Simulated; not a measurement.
# Tb2Cr2O8, PBE: a self-consistent calculation at fixed positions

Program: an electronic-structure code (development build), plane waves with its own PAW datasets. The cell is strained, with displaced atoms. It was generated, and needn't be a real material.

## Input

Lengths are in Å, energies in eV and positions fractional. Keys for the starting density, mixing and convergence are left out.

```yaml
crystal:
  lattice:
    - [-3.610415, 3.555737, 3.154506]
    - [3.593137, -3.611398, 3.198232]
    - [3.60605, 3.607033, -3.217915]
  atoms:
    - { symbol: Tb, position: [0.994869, 0.997497, 0.970944] }
    - { symbol: Tb, position: [0.740043, 0.234993, 0.46039] }
    - { symbol: Cr, position: [0.486174, 0.476473, 0.981217] }
    - { symbol: Cr, position: [0.220781, 0.781958, 0.496622] }
    - { symbol: O, position: [0.512468, 0.325456, 0.156655] }
    - { symbol: O, position: [0.072511, 0.389205, 0.295117] }
    - { symbol: O, position: [0.129053, 0.284912, 0.82731] }
    - { symbol: O, position: [0.080557, 0.777619, 0.681029] }
    - { symbol: O, position: [0.239526, 0.930122, 0.317844] }
    - { symbol: O, position: [0.67266, 0.486171, 0.799424] }
    - { symbol: O, position: [0.598861, 0.876169, 0.683493] }
    - { symbol: O, position: [0.662902, 0.884977, 0.184402] }
kpoints:
  mp_grid: { grid: [4, 4, 4], shift: [0.5, 0.5, 0.0] }
magnetization:
  spin_polarized: false
scf:
  occupations: { method: fermi_dirac }
  lower_state_search: "off"
hamiltonian:
  pseudopotentials: { kind: paw }
  xc: pbe
basis:
  ecutwfc: 420
```

## Result

- Free energy: -31179.2927 eV per cell, -2598.2744 eV per atom (its zero depends on the PAW datasets)
- Energy extrapolated to zero smearing: -31178.4857 eV per cell
- Valence electrons: 114
- k-points at the start of the run: 32
- Spin: not polarised

Electrons near each atom are the smooth valence density's integral over a sphere (radii in Å: Tb 1.40, Cr 1.40, O 0.95). The spheres may overlap, only waves up to 11 Å⁻¹ are summed, and the values aren't ionic charges.

| Atom | Electrons |
|---|---|
| Tb 1 | 17.10 |
| Tb 2 | 16.99 |
| Cr 3 | 15.70 |
| Cr 4 | 15.98 |
| O 5 | 5.80 |
| O 6 | 5.57 |
| O 7 | 5.76 |
| O 8 | 5.86 |
| O 9 | 5.81 |
| O 10 | 5.63 |
| O 11 | 5.58 |
| O 12 | 5.63 |

Long-wave Fourier components of the smooth valence density, as its integral over the cell times exp(-iG·r), in electrons:

| h k l | d, Å | Re | Im |
|---|---|---|---|
| 1 -1 0 | 5.081 | 2.12 | -4.14 |
| 0 0 1 | 5.074 | 1.28 | 0.31 |
| 0 1 -1 | 4.794 | 3.64 | -2.84 |
| 1 0 -1 | 4.776 | -1.77 | -4.05 |
| 0 1 0 | 4.750 | 7.93 | -4.20 |
| 1 0 0 | 4.711 | 3.23 | 1.98 |
| 1 -1 -1 | 3.600 | 49.1 | -6.71 |
| 1 -1 1 | 3.581 | 51.9 | 13.8 |
| 1 1 -1 | 3.176 | -3.69 | 0.46 |
| 1 0 -2 | 2.883 | -0.55 | -9.90 |
| 0 1 -2 | 2.882 | -8.31 | -0.68 |
| 1 -2 1 | 2.879 | -1.82 | 4.36 |
| 1 -2 0 | 2.874 | -9.12 | 7.04 |
| 2 -1 -1 | 2.867 | 3.89 | -3.56 |

This state isn't known to be the ground state.
